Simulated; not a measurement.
# Ag2Na2S4, PBE: a self-consistent calculation at fixed positions

Program: an electronic-structure code (development build), plane waves with its own PAW datasets. The cell is a known structure type with other elements put in, then strained and with its atoms displaced. It was generated, and needn't be a real material.

## Input

Lengths are in Å, energies in eV and positions fractional. Keys for the starting density, mixing and convergence are left out.

```yaml
crystal:
  lattice:
    - [-0.006166, 5.375667, -0.016072]
    - [5.431965, -0.006166, 0.00507]
    - [2.707314, 2.702459, -5.952975]
  atoms:
    - { symbol: Ag, position: [0.088815, 0.019513, 0.947445] }
    - { symbol: Ag, position: [0.782317, 0.239553, 0.45826] }
    - { symbol: Na, position: [0.500089, 0.452415, 0.993601] }
    - { symbol: Na, position: [0.305134, 0.73851, 0.463593] }
    - { symbol: S, position: [0.15777, 0.215952, 0.613946] }
    - { symbol: S, position: [0.917992, 0.412938, 0.135076] }
    - { symbol: S, position: [0.73798, 0.834012, 0.455315] }
    - { symbol: S, position: [0.48399, 0.031592, 0.013427] }
kpoints:
  mp_grid: { grid: [4, 4, 3], shift: [0.5, 0.0, 0.0] }
magnetization:
  spin_polarized: false
scf:
  occupations: { method: fermi_dirac }
  lower_state_search: "off"
hamiltonian:
  pseudopotentials: { kind: paw }
  xc: pbe
basis:
  ecutwfc: 420
```

## Result

- Free energy: -21759.7947 eV per cell, -2719.9743 eV per atom (its zero depends on the PAW datasets)
- Energy extrapolated to zero smearing: -21759.7047 eV per cell
- Valence electrons: 80
- k-points at the start of the run: 24
- Spin: not polarised

Electrons near each atom are the smooth valence density's integral over a sphere (radii in Å: Ag 1.40, Na 1.40, S 1.32). The spheres may overlap, only waves up to 11 Å⁻¹ are summed, and the values aren't ionic charges.

| Atom | Electrons |
|---|---|
| Ag 1 | 18.29 |
| Ag 2 | 18.57 |
| Na 3 | 8.50 |
| Na 4 | 8.47 |
| S 5 | 5.51 |
| S 6 | 5.78 |
| S 7 | 5.31 |
| S 8 | 5.28 |

Long-wave Fourier components of the smooth valence density, as its integral over the cell times exp(-iG·r), in electrons:

| h k l | d, Å | Re | Im |
|---|---|---|---|
| 0 0 1 | 5.947 | -0.37 | -2.67 |
| 0 1 0 | 4.945 | 12.8 | -16.1 |
| 0 1 1 | 4.938 | 6.64 | 8.03 |
| 1 0 1 | 4.910 | 11.5 | -13.4 |
| 1 0 0 | 4.888 | 7.82 | 2.27 |
| 1 -1 0 | 3.825 | -1.22 | 0.93 |
| 1 1 1 | 3.817 | -1.04 | -4.48 |
| 1 -1 1 | 3.225 | 30.1 | -4.11 |
| 1 1 2 | 3.216 | 27.9 | 12.5 |
| 1 -1 -1 | 3.209 | 23.8 | -29.0 |
| 1 1 0 | 3.208 | 27.2 | -13.0 |
| 0 1 -1 | 3.205 | 4.56 | -5.10 |
| 1 0 2 | 3.200 | -3.03 | 4.26 |
| 0 1 2 | 3.200 | 7.51 | 2.80 |

This state isn't known to be the ground state.
